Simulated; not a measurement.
# Li4Pt2, r2SCAN: a self-consistent calculation at fixed positions

Program: an electronic-structure code (development build), plane waves with its own PAW datasets. The cell is a known structure type with other elements put in, at an estimated volume, with no exact symmetry. It was generated, and needn't be a real material.

## Input

Lengths are in Å, energies in eV and positions fractional. Keys for the starting density, mixing and convergence are left out.

```yaml
crystal:
  lattice:
    - [4.17895901, 0.05790845, 0.04959278]
    - [-2.00797925, 3.73299962, 2.75082736]
    - [2.0706793, -3.6143137, 2.63782199]
  atoms:
    - { symbol: Li, position: [0.34623, 0.07197, 0.402018] }
    - { symbol: Li, position: [0.337692, 0.579963, 0.907795] }
    - { symbol: Li, position: [0.630606, 0.441832, 0.086197] }
    - { symbol: Li, position: [0.631133, 0.890585, 0.604416] }
    - { symbol: Pt, position: [0.031508, 0.009911, 0.975737] }
    - { symbol: Pt, position: [0.963312, 0.479618, 0.492968] }
kpoints:
  mp_grid: { grid: [5, 4, 4], shift: [0.0, 0.0, 0.0] }
magnetization:
  spin_polarized: false
scf:
  occupations: { method: methfessel_paxton, width: 0.1065 }
  lower_state_search: "off"
hamiltonian:
  pseudopotentials: { kind: paw }
  xc: r2scan
basis:
  ecutwfc: 500
```

## Result

- Free energy: -25897.1586 eV per cell, -4316.1931 eV per atom (its zero depends on the PAW datasets)
- Energy extrapolated to zero smearing: -25897.1589 eV per cell
- Valence electrons: 48
- k-points at the start of the run: 42
- Spin: not polarised

Electrons near each atom are the smooth valence density's integral over a sphere (radii in Å: Li 1.40, Pt 1.40). The spheres may overlap, only waves up to 11 Å⁻¹ are summed, and the values aren't ionic charges.

| Atom | Electrons |
|---|---|
| Li 1 | 2.88 |
| Li 2 | 2.92 |
| Li 3 | 2.90 |
| Li 4 | 2.95 |
| Pt 5 | 17.02 |
| Pt 6 | 17.01 |

Long-wave Fourier components of the smooth valence density, as its integral over the cell times exp(-iG·r), in electrons:

| h k l | d, Å | Re | Im |
|---|---|---|---|
| 0 1 0 | 4.446 | -0.22 | -1.98 |
| 0 0 1 | 4.266 | 0.04 | 1.69 |
| 0 1 -1 | 3.699 | 21.7 | -1.70 |
| 1 0 0 | 3.679 | 20.0 | -0.05 |
| 1 -1 1 | 3.596 | 21.7 | 1.95 |
| 1 0 1 | 3.337 | 0.24 | -3.86 |
| 1 -1 0 | 3.265 | 0.36 | -2.71 |
| 0 1 1 | 2.692 | 12.3 | 2.38 |
| 1 1 0 | 2.539 | 0.10 | -6.02 |
| 1 -2 1 | 2.454 | -0.68 | 1.64 |
| 1 0 -1 | 2.441 | -0.27 | -4.51 |
| 1 -1 2 | 2.420 | 0.53 | -1.00 |
| 0 2 -1 | 2.280 | 0.95 | -3.68 |
| 0 2 0 | 2.223 | 18.1 | 1.00 |

This state isn't known to be the ground state.
